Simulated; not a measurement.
# Pd2S2, r2SCAN: a self-consistent calculation at fixed positions

Program: an electronic-structure code (development build), plane waves with its own PAW datasets. The cell is a known structure type with other elements put in, at an estimated volume. It was generated, and needn't be a real material.

## Input

Lengths are in Å, energies in eV and positions fractional. Keys for the starting density, mixing and convergence are left out.

```yaml
crystal:
  lattice:
    - [3.476138, 0.0, 0.0]
    - [0.0, 3.476138, 0.0]
    - [0.0, 0.0, 6.178712]
  atoms:
    - { symbol: Pd, position: [0.0, 0.5, 0.19] }
    - { symbol: Pd, position: [0.5, 0.0, 0.81] }
    - { symbol: S, position: [0.0, 0.5, 0.69] }
    - { symbol: S, position: [0.5, 0.0, 0.31] }
kpoints:
  mp_grid: { grid: [5, 5, 3], shift: [0.0, 0.0, 0.5] }
magnetization:
  spin_polarized: false
scf:
  occupations: { method: cold, width: 0.1464 }
  lower_state_search: "off"
hamiltonian:
  pseudopotentials: { kind: paw }
  xc: r2scan
basis:
  ecutwfc: 500
```

## Result

- Free energy: -15782.8709 eV per cell, -3945.7177 eV per atom (its zero depends on the PAW datasets)
- Energy extrapolated to zero smearing: -15782.8636 eV per cell
- Valence electrons: 48
- k-points at the start of the run: 12
- Spin: not polarised

Electrons near each atom are the smooth valence density's integral over a sphere (radii in Å: Pd 1.40, S 1.32). The spheres may overlap, only waves up to 11 Å⁻¹ are summed, and the values aren't ionic charges.

| Atom | Electrons |
|---|---|
| Pd 1 | 17.07 |
| Pd 2 | 17.07 |
| S 3 | 5.15 |
| S 4 | 5.15 |

Long-wave Fourier components of the smooth valence density, as the integral over the cell of the density times exp(-iG·r), in electrons:

| h k l | d, Å | Re | Im |
|---|---|---|---|
| 0 0 1 | 6.179 | 8.17 | 0.00 |
| 0 0 2 | 3.089 | -21.2 | 0.00 |
| 0 1 1 | 3.030 | 0.00 | 17.0 |
| 0 1 -1 | 3.030 | 0.00 | -17.0 |
| 1 0 1 | 3.030 | 0.00 | -17.0 |
| 1 0 -1 | 3.030 | 0.00 | 17.0 |
| 1 1 0 | 2.458 | -22.7 | 0.00 |
| 1 -1 0 | 2.458 | -22.7 | 0.00 |
| 0 1 2 | 2.309 | 0.00 | 14.2 |
| 0 1 -2 | 2.309 | 0.00 | -14.2 |
| 1 0 2 | 2.309 | 0.00 | -14.2 |
| 1 0 -2 | 2.309 | 0.00 | 14.2 |
| 1 1 1 | 2.284 | -5.56 | 0.00 |
| 1 1 -1 | 2.284 | -5.56 | 0.00 |

This state isn't known to be the ground state.
